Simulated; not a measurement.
# CdCrF6, a composed functional: a self-consistent calculation at fixed positions

Program: an electronic-structure code (development build), plane waves with its own PAW datasets. The cell is disordered. It was generated, and needn't be a real material.

## Input

Lengths are in Å, energies in eV and positions fractional. Keys for the starting density, mixing and convergence are left out.

```yaml
crystal:
  lattice:
    - [4.915411, -0.830708, 0.396314]
    - [-0.153695, 5.114774, -0.399704]
    - [-0.104316, 0.931839, 4.431196]
  atoms:
    - { symbol: Cd, position: [0.607603, 0.251619, 0.335612] }
    - { symbol: Cr, position: [0.076847, 0.45206, 0.801076] }
    - { symbol: F, position: [0.915645, 0.882152, 0.924432] }
    - { symbol: F, position: [0.357418, 0.079136, 0.866398] }
    - { symbol: F, position: [0.922067, 0.73024, 0.343867] }
    - { symbol: F, position: [0.523851, 0.729753, 0.375386] }
    - { symbol: F, position: [0.5403, 0.787644, 0.797291] }
    - { symbol: F, position: [0.077288, 0.105442, 0.385786] }
kpoints:
  mp_grid: { grid: [4, 4, 4], shift: [0.0, 0.0, 0.0] }
magnetization:
  spin_polarized: false
scf:
  occupations: { method: fermi_dirac, width: 0.0301 }
  lower_state_search: "off"
hamiltonian:
  pseudopotentials: { kind: paw }
  xc:
    exchange: { pbe: { weight: 1.0, kappa: 1.008, mu: 0.1828 } }
    correlation: lyp
basis:
  ecutwfc: 420
```

## Result

- Free energy: -16415.2945 eV per cell, -2051.9118 eV per atom (its zero depends on the PAW datasets)
- Energy extrapolated to zero smearing: -16415.2639 eV per cell
- Valence electrons: 76
- k-points at the start of the run: 36
- Spin: not polarised

Electrons near each atom are the smooth valence density's integral over a sphere (radii in Å: Cd 1.40, Cr 1.40, F 0.96). The spheres may overlap, only waves up to 11 Å⁻¹ are summed, and the values aren't ionic charges.

| Atom | Electrons |
|---|---|
| Cd 1 | 18.27 |
| Cr 2 | 12.29 |
| F 3 | 6.49 |
| F 4 | 6.53 |
| F 5 | 6.49 |
| F 6 | 6.52 |
| F 7 | 6.47 |
| F 8 | 6.54 |

Long-wave Fourier components of the smooth valence density, as its integral over the cell times exp(-iG·r), in electrons:

| h k l | d, Å | Re | Im |
|---|---|---|---|
| 0 1 0 | 4.981 | 4.22 | -3.87 |
| 1 0 0 | 4.893 | -2.57 | 5.85 |
| 0 0 1 | 4.486 | -5.93 | -3.69 |
| 1 -1 0 | 3.916 | -2.21 | -4.64 |
| 0 1 1 | 3.586 | -6.21 | 1.51 |
| 1 0 1 | 3.389 | 19.9 | 2.55 |
| 1 0 -1 | 3.230 | -7.45 | -14.4 |
| 1 1 0 | 3.179 | -7.69 | 4.45 |
| 0 1 -1 | 3.128 | 9.93 | 8.38 |
| 1 -1 -1 | 3.056 | 16.0 | 6.21 |
| 1 -1 1 | 2.854 | -15.1 | -0.55 |
| 1 1 1 | 2.752 | -2.10 | -17.0 |
| 0 2 0 | 2.490 | -14.3 | 0.57 |
| 1 1 -1 | 2.460 | -14.9 | 19.5 |

This state isn't known to be the ground state.
